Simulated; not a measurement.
# SnMg, PBE0 with spin-orbit coupling: a self-consistent calculation at fixed positions

Program: an electronic-structure code (development build), plane waves with its own PAW datasets. The cell is a crystal's, with a point defect. It was generated, and needn't be a real material.

## Input

Lengths are in Å, energies in eV and positions fractional. Keys for the starting density, mixing and convergence are left out.

```yaml
crystal:
  lattice:
    - [0.018074, 3.303848, 3.278679]
    - [3.24946, 0.044126, 3.252627]
    - [3.298493, 3.326829, -0.004906]
  atoms:
    - { symbol: Sn, position: [0.015466, 0.018459, 0.953708] }
    - { symbol: Mg, position: [0.42989, 0.549762, 0.50393] }
kpoints:
  mp_grid: { grid: [3, 3, 3], shift: [0, 0, 0] }
magnetization:
  noncollinear: true
  spin_orbit: true
scf:
  occupations: { method: fermi_dirac, width: 0.0158 }
hamiltonian:
  pseudopotentials: { kind: paw_fr }
  xc: pbe0
basis:
  ecutwfc: 420
```

## Result

The hybrid ran on the mesh above. Its free energy and density were then corrected to a 5×5×5 mesh, by adding the change that a PBE run showed between the two meshes.

- Free energy: -7949.0421 eV per cell, -3974.5211 eV per atom (its zero depends on the PAW datasets)
- Valence electrons: 24
- k-points at the start of the run: 14
- Spin: spinor wavefunctions, with every site's spin moment under 0.01 μB

Electrons near each atom are the smooth valence density's integral over a sphere (radii in Å: Sn 1.40, Mg 1.40). The spheres may overlap, only waves up to 11 Å⁻¹ are summed, and the values aren't ionic charges.

| Atom | Electrons |
|---|---|
| Sn 1 | 12.05 |
| Mg 2 | 8.67 |

Long-wave Fourier components of the smooth valence density, as its integral over the cell times exp(-iG·r), in electrons:

| h k l | d, Å | Re | Im |
|---|---|---|---|
| 0 0 1 | 3.812 | 1.56 | 2.99 |
| 1 1 1 | 3.804 | 1.96 | -0.04 |
| 1 0 0 | 3.776 | 2.65 | -4.26 |
| 0 1 0 | 3.736 | 2.21 | 1.27 |
| 1 0 1 | 3.293 | 15.2 | 4.62 |
| 1 1 0 | 3.268 | 15.6 | -0.88 |
| 0 1 1 | 3.264 | 15.3 | -0.93 |
| 1 1 2 | 2.342 | 12.2 | 2.76 |
| 2 1 1 | 2.327 | 11.6 | 3.13 |
| 1 0 -1 | 2.321 | 11.4 | 0.44 |
| 0 1 -1 | 2.312 | 11.8 | -4.26 |
| 1 2 1 | 2.299 | 12.3 | -1.54 |
| 1 -1 0 | 2.295 | 10.8 | 4.39 |
| 2 1 2 | 1.996 | 0.00 | -1.46 |

This state isn't known to be the ground state.
